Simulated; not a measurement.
# Mn2Pd4, a composed functional: a self-consistent calculation at fixed positions

Program: an electronic-structure code (development build), plane waves with its own PAW datasets. The cell is a known structure type with other elements put in, at an estimated volume. It was generated, and needn't be a real material.

## Input

Lengths are in Å, energies in eV and positions fractional. Keys for the starting density, mixing and convergence are left out.

```yaml
crystal:
  lattice:
    - [5.03269301, 0.0, 0.0]
    - [0.0, 5.03269301, 0.0]
    - [0.0, 0.0, 3.28378284]
  atoms:
    - { symbol: Mn, position: [0.0, 0.0, 0.0] }
    - { symbol: Mn, position: [0.5, 0.5, 0.5] }
    - { symbol: Pd, position: [0.305, 0.305, 0.0] }
    - { symbol: Pd, position: [0.195, 0.805, 0.5] }
    - { symbol: Pd, position: [0.695, 0.695, 0.0] }
    - { symbol: Pd, position: [0.805, 0.195, 0.5] }
kpoints:
  mp_grid: { grid: [4, 4, 6], shift: [0.0, 0.0, 0.5] }
magnetization:
  spin_polarized: false
scf:
  occupations: { method: methfessel_paxton, width: 0.1564 }
  lower_state_search: "off"
hamiltonian:
  pseudopotentials: { kind: paw }
  xc: { exchange: { rpbe: 0.24, rpw86: 0.76 }, correlation: lda }
basis:
  ecutwfc: 420
```

## Result

- Free energy: -36120.8542 eV per cell, -6020.1424 eV per atom (its zero depends on the PAW datasets)
- Energy extrapolated to zero smearing: -36120.8522 eV per cell
- Valence electrons: 102
- k-points at the start of the run: 18
- Spin: not polarised

Electrons near each atom are the smooth valence density's integral over a sphere (radii in Å: Mn 1.40, Pd 1.40). The spheres may overlap, only waves up to 11 Å⁻¹ are summed, and the values aren't ionic charges.

| Atom | Electrons |
|---|---|
| Mn 1 | 16.58 |
| Mn 2 | 16.58 |
| Pd 3 | 17.90 |
| Pd 4 | 17.90 |
| Pd 5 | 17.90 |
| Pd 6 | 17.90 |

Long-wave Fourier components of the smooth valence density, as its integral over the cell times exp(-iG·r), in electrons:

| h k l | d, Å | Re | Im |
|---|---|---|---|
| 1 1 0 | 3.559 | 28.9 | 0.00 |
| 1 -1 0 | 3.559 | 28.9 | 0.00 |
| 0 1 1 | 2.750 | 5.09 | 0.00 |
| 0 1 -1 | 2.750 | 5.09 | 0.00 |
| 1 0 1 | 2.750 | 5.09 | 0.00 |
| 1 0 -1 | 2.750 | 5.09 | 0.00 |
| 0 2 0 | 2.516 | -11.9 | 0.00 |
| 2 0 0 | 2.516 | -11.9 | 0.00 |
| 1 1 1 | 2.413 | -33.6 | 0.00 |
| 1 1 -1 | 2.413 | -33.6 | 0.00 |
| 1 -1 1 | 2.413 | 33.6 | 0.00 |
| 1 -1 -1 | 2.413 | 33.6 | 0.00 |
| 1 2 0 | 2.251 | 21.0 | 0.00 |
| 1 -2 0 | 2.251 | -21.0 | 0.00 |

This state isn't known to be the ground state.
